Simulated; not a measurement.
# Tl2O2Ni, a composed functional: a self-consistent calculation at fixed positions

Program: an electronic-structure code (development build), plane waves with its own PAW datasets. The cell is a known structure type with other elements put in, at an estimated volume. It was generated, and needn't be a real material.

## Input

Lengths are in Å, energies in eV and positions fractional. Keys for the starting density, mixing and convergence are left out.

```yaml
crystal:
  lattice:
    - [3.18258134, 0.0, 0.0]
    - [-1.59129017, 2.75619851, 0.0]
    - [-1.59129017, 0.91873317, 8.76814223]
  atoms:
    - { symbol: Tl, position: [0.2137, 0.7863, 0.6411] }
    - { symbol: Tl, position: [0.7863, 0.2137, 0.3589] }
    - { symbol: O, position: [0.3762, 0.6238, 0.1286] }
    - { symbol: O, position: [0.6238, 0.3762, 0.8714] }
    - { symbol: Ni, position: [0.0, 0.0, 0.0] }
kpoints:
  mp_grid: { grid: [7, 7, 2], shift: [0.0, 0.0, 0.5] }
magnetization:
  spin_polarized: false
scf:
  occupations: { method: fermi_dirac }
  lower_state_search: "off"
hamiltonian:
  pseudopotentials: { kind: paw }
  xc: { exchange: { rpw86: 0.37, b88: 0.63 }, correlation: lyp }
basis:
  ecutwfc: 420
```

## Result

- Free energy: -29967.2341 eV per cell, -5993.4468 eV per atom (its zero depends on the PAW datasets)
- Energy extrapolated to zero smearing: -29967.1643 eV per cell
- Valence electrons: 56
- k-points at the start of the run: 28
- Spin: not polarised

Electrons near each atom are the smooth valence density's integral over a sphere (radii in Å: Tl 1.40, O 0.95, Ni 1.38). The spheres may overlap, only waves up to 11 Å⁻¹ are summed, and the values aren't ionic charges.

| Atom | Electrons |
|---|---|
| Tl 1 | 11.36 |
| Tl 2 | 11.36 |
| O 3 | 5.51 |
| O 4 | 5.51 |
| Ni 5 | 17.36 |

Long-wave Fourier components of the smooth valence density, as its integral over the cell times exp(-iG·r), in electrons:

| h k l | d, Å | Re | Im |
|---|---|---|---|
| 0 0 1 | 8.768 | 10.3 | 0.00 |
| 0 0 2 | 4.384 | 11.3 | 0.00 |
| 0 0 3 | 2.923 | 18.5 | 0.00 |
| 1 0 0 | 2.741 | 9.78 | 0.00 |
| 1 -1 -1 | 2.741 | 9.78 | 0.00 |
| 0 1 0 | 2.741 | 9.78 | 0.00 |
| 0 1 1 | 2.698 | 1.98 | 0.00 |
| 1 0 -1 | 2.698 | 1.98 | 0.00 |
| 1 -1 0 | 2.698 | 1.98 | 0.00 |
| 1 0 1 | 2.542 | 11.4 | 0.00 |
| 0 1 -1 | 2.542 | 11.4 | 0.00 |
| 1 -1 -2 | 2.542 | 11.4 | 0.00 |
| 0 1 2 | 2.441 | 27.4 | 0.00 |
| 1 0 -2 | 2.441 | 27.4 | 0.00 |

This state isn't known to be the ground state.
